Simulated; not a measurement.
# Cu2NiGeS4, r2SCAN: a self-consistent calculation at fixed positions

Program: an electronic-structure code (development build), plane waves with its own PAW datasets. The cell is a known structure type with other elements put in, then strained and with its atoms displaced. It was generated, and needn't be a real material.

## Input

Lengths are in Å, energies in eV and positions fractional. Keys for the starting density, mixing and convergence are left out.

```yaml
crystal:
  lattice:
    - [0.108915, 5.310626, -0.030197]
    - [5.346266, 0.108915, 0.000983]
    - [2.726621, 2.739571, -5.297966]
  atoms:
    - { symbol: Cu, position: [0.737736, 0.264314, 0.493426] }
    - { symbol: Cu, position: [0.218905, 0.725417, 0.51223] }
    - { symbol: Ni, position: [0.007182, 0.987287, 0.970109] }
    - { symbol: Ge, position: [0.533286, 0.512483, 0.97243] }
    - { symbol: S, position: [0.140142, 0.119632, 0.250772] }
    - { symbol: S, position: [0.875824, 0.426342, 0.720894] }
    - { symbol: S, position: [0.5891, 0.633575, 0.251613] }
    - { symbol: S, position: [0.420973, 0.934504, 0.71249] }
kpoints:
  mp_grid: { grid: [4, 4, 4], shift: [0.0, 0.0, 0.5] }
magnetization:
  spin_polarized: false
scf:
  occupations: { method: cold, width: 0.2768 }
  lower_state_search: "off"
hamiltonian:
  pseudopotentials: { kind: paw }
  xc: r2scan
basis:
  ecutwfc: 500
```

## Result

- Free energy: -27035.0542 eV per cell, -3379.3818 eV per atom (its zero depends on the PAW datasets)
- Energy extrapolated to zero smearing: -27035.0576 eV per cell
- Valence electrons: 94
- k-points at the start of the run: 32
- Spin: not polarised

Electrons near each atom are the smooth valence density's integral over a sphere (radii in Å: Cu 1.40, Ni 1.38, Ge 1.40, S 1.32). The spheres may overlap, only waves up to 11 Å⁻¹ are summed, and the values aren't ionic charges.

| Atom | Electrons |
|---|---|
| Cu 1 | 19.02 |
| Cu 2 | 19.13 |
| Ni 3 | 17.43 |
| Ge 4 | 13.24 |
| S 5 | 5.34 |
| S 6 | 5.82 |
| S 7 | 5.47 |
| S 8 | 5.61 |

Long-wave Fourier components of the smooth valence density, as its integral over the cell times exp(-iG·r), in electrons:

| h k l | d, Å | Re | Im |
|---|---|---|---|
| 0 0 1 | 5.283 | -8.56 | 5.48 |
| 0 1 0 | 4.769 | 0.53 | 2.10 |
| 0 1 1 | 4.767 | 6.12 | 2.85 |
| 1 0 1 | 4.764 | 2.42 | 2.79 |
| 1 0 0 | 4.721 | 4.83 | 1.87 |
| 1 1 1 | 3.845 | -6.36 | -5.10 |
| 1 -1 0 | 3.691 | -6.16 | -7.39 |
| 1 1 2 | 3.120 | 51.9 | 21.1 |
| 1 1 0 | 3.097 | 49.4 | -7.62 |
| 1 -1 1 | 3.038 | 54.7 | -6.29 |
| 1 -1 -1 | 3.014 | 50.6 | 6.82 |
| 1 0 2 | 2.950 | 2.63 | 3.23 |
| 0 1 -1 | 2.942 | 9.01 | 1.26 |
| 0 1 2 | 2.940 | 2.89 | 3.18 |

This state isn't known to be the ground state.
